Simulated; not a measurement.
# NaBiF3, r2SCAN: a self-consistent calculation at fixed positions

Program: an electronic-structure code (development build), plane waves with its own PAW datasets. The cell is a known structure type with other elements put in, then strained and with its atoms displaced. It was generated, and needn't be a real material.

## Input

Lengths are in Å, energies in eV and positions fractional. Keys for the starting density, mixing and convergence are left out.

```yaml
crystal:
  lattice:
    - [4.007368, 0.007573, -0.066847]
    - [0.007573, 3.975765, 0.022557]
    - [-0.066847, 0.022557, 3.934747]
  atoms:
    - { symbol: Na, position: [0.497154, 0.484716, 0.494701] }
    - { symbol: Bi, position: [0.985509, 0.056333, 0.042402] }
    - { symbol: F, position: [0.543241, 0.978601, 0.015304] }
    - { symbol: F, position: [0.977666, 0.521875, 0.971591] }
    - { symbol: F, position: [0.016704, 0.011241, 0.538924] }
kpoints:
  mp_grid: { grid: [5, 5, 5], shift: [0.0, 0.0, 0.5] }
magnetization:
  spin_polarized: false
scf:
  occupations: { method: gaussian, width: 0.2257 }
  lower_state_search: "off"
hamiltonian:
  pseudopotentials: { kind: paw }
  xc: r2scan
basis:
  ecutwfc: 500
```

## Result

- Free energy: -16322.7766 eV per cell, -3264.5553 eV per atom (its zero depends on the PAW datasets)
- Energy extrapolated to zero smearing: -16322.7552 eV per cell
- Valence electrons: 45
- k-points at the start of the run: 63
- Spin: not polarised

Electrons near each atom are the smooth valence density's integral over a sphere (radii in Å: Na 1.40, Bi 1.40, F 0.96). The spheres may overlap, only waves up to 11 Å⁻¹ are summed, and the values aren't ionic charges.

| Atom | Electrons |
|---|---|
| Na 1 | 8.37 |
| Bi 2 | 14.05 |
| F 3 | 6.96 |
| F 4 | 6.94 |
| F 5 | 6.94 |

Long-wave Fourier components of the smooth valence density, as its integral over the cell times exp(-iG·r), in electrons:

| h k l | d, Å | Re | Im |
|---|---|---|---|
| 1 0 0 | 4.006 | 8.87 | 2.54 |
| 0 1 0 | 3.975 | 8.12 | -2.95 |
| 0 0 1 | 3.933 | 8.39 | -0.94 |
| 1 0 -1 | 2.855 | 8.35 | 2.44 |
| 1 1 0 | 2.828 | 8.24 | -1.48 |
| 1 -1 0 | 2.816 | 8.49 | 3.02 |
| 0 1 1 | 2.812 | 7.35 | -1.83 |
| 0 1 -1 | 2.780 | 8.66 | 1.73 |
| 1 0 1 | 2.760 | 8.64 | 4.28 |
| 1 -1 -1 | 2.325 | -15.0 | 4.39 |
| 1 1 -1 | 2.313 | -13.9 | 0.20 |
| 1 1 1 | 2.279 | -14.0 | -1.64 |
| 1 -1 1 | 2.256 | -12.7 | 2.59 |
| 2 0 0 | 2.003 | 21.1 | -0.91 |

This state isn't known to be the ground state.
